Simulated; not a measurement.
# DyB2Ni, PBE: a self-consistent calculation at fixed positions

Program: an electronic-structure code (development build), plane waves with its own PAW datasets. The cell is a known structure type with other elements put in, then strained and with its atoms displaced. It was generated, and needn't be a real material.

## Input

Lengths are in Å, energies in eV and positions fractional. Keys for the starting density, mixing and convergence are left out.

```yaml
crystal:
  lattice:
    - [-3.596688, -0.059731, -0.059605]
    - [0.012741, -2.242504, 2.925758]
    - [0.088246, 2.263624, 2.941516]
  atoms:
    - { symbol: Dy, position: [0.003436, 0.009844, 0.999419] }
    - { symbol: B, position: [0.494115, 0.134722, 0.451186] }
    - { symbol: B, position: [0.508576, 0.455071, 0.156085] }
    - { symbol: Ni, position: [0.479321, 0.638343, 0.611166] }
kpoints:
  mp_grid: { grid: [5, 5, 5], shift: [0.0, 0.0, 0.5] }
magnetization:
  spin_polarized: false
scf:
  occupations: { method: fermi_dirac }
  lower_state_search: "off"
hamiltonian:
  pseudopotentials: { kind: paw }
  xc: pbe
basis:
  ecutwfc: 420
```

## Result

- Free energy: -16753.2740 eV per cell, -4188.3185 eV per atom (its zero depends on the PAW datasets)
- Energy extrapolated to zero smearing: -16752.9234 eV per cell
- Valence electrons: 44
- k-points at the start of the run: 63
- Spin: not polarised

Electrons near each atom are the smooth valence density's integral over a sphere (radii in Å: Dy 1.40, B 1.15, Ni 1.38). The spheres may overlap, only waves up to 11 Å⁻¹ are summed, and the values aren't ionic charges.

| Atom | Electrons |
|---|---|
| Dy 1 | 18.08 |
| B 2 | 3.72 |
| B 3 | 3.53 |
| Ni 4 | 18.54 |

Long-wave Fourier components of the smooth valence density, as its integral over the cell times exp(-iG·r), in electrons:

| h k l | d, Å | Re | Im |
|---|---|---|---|
| 1 0 0 | 3.594 | -4.07 | -2.19 |
| 0 0 1 | 3.583 | 2.27 | 7.39 |
| 0 1 0 | 3.562 | 4.20 | 8.44 |
| 0 1 1 | 2.932 | 10.1 | -12.6 |
| 1 0 -1 | 2.599 | 20.2 | 7.74 |
| 1 1 0 | 2.537 | 20.4 | -8.24 |
| 1 -1 0 | 2.522 | 17.9 | 9.62 |
| 1 0 1 | 2.480 | 21.5 | -5.51 |
| 1 -1 -1 | 2.310 | 13.1 | -10.2 |
| 0 1 -1 | 2.252 | 20.7 | -2.65 |
| 1 1 1 | 2.236 | 9.59 | 9.62 |
| 1 1 -1 | 1.938 | -1.59 | -0.26 |
| 1 -1 1 | 1.881 | -1.27 | -2.57 |
| 0 1 2 | 1.797 | 13.9 | 7.09 |

This state isn't known to be the ground state.
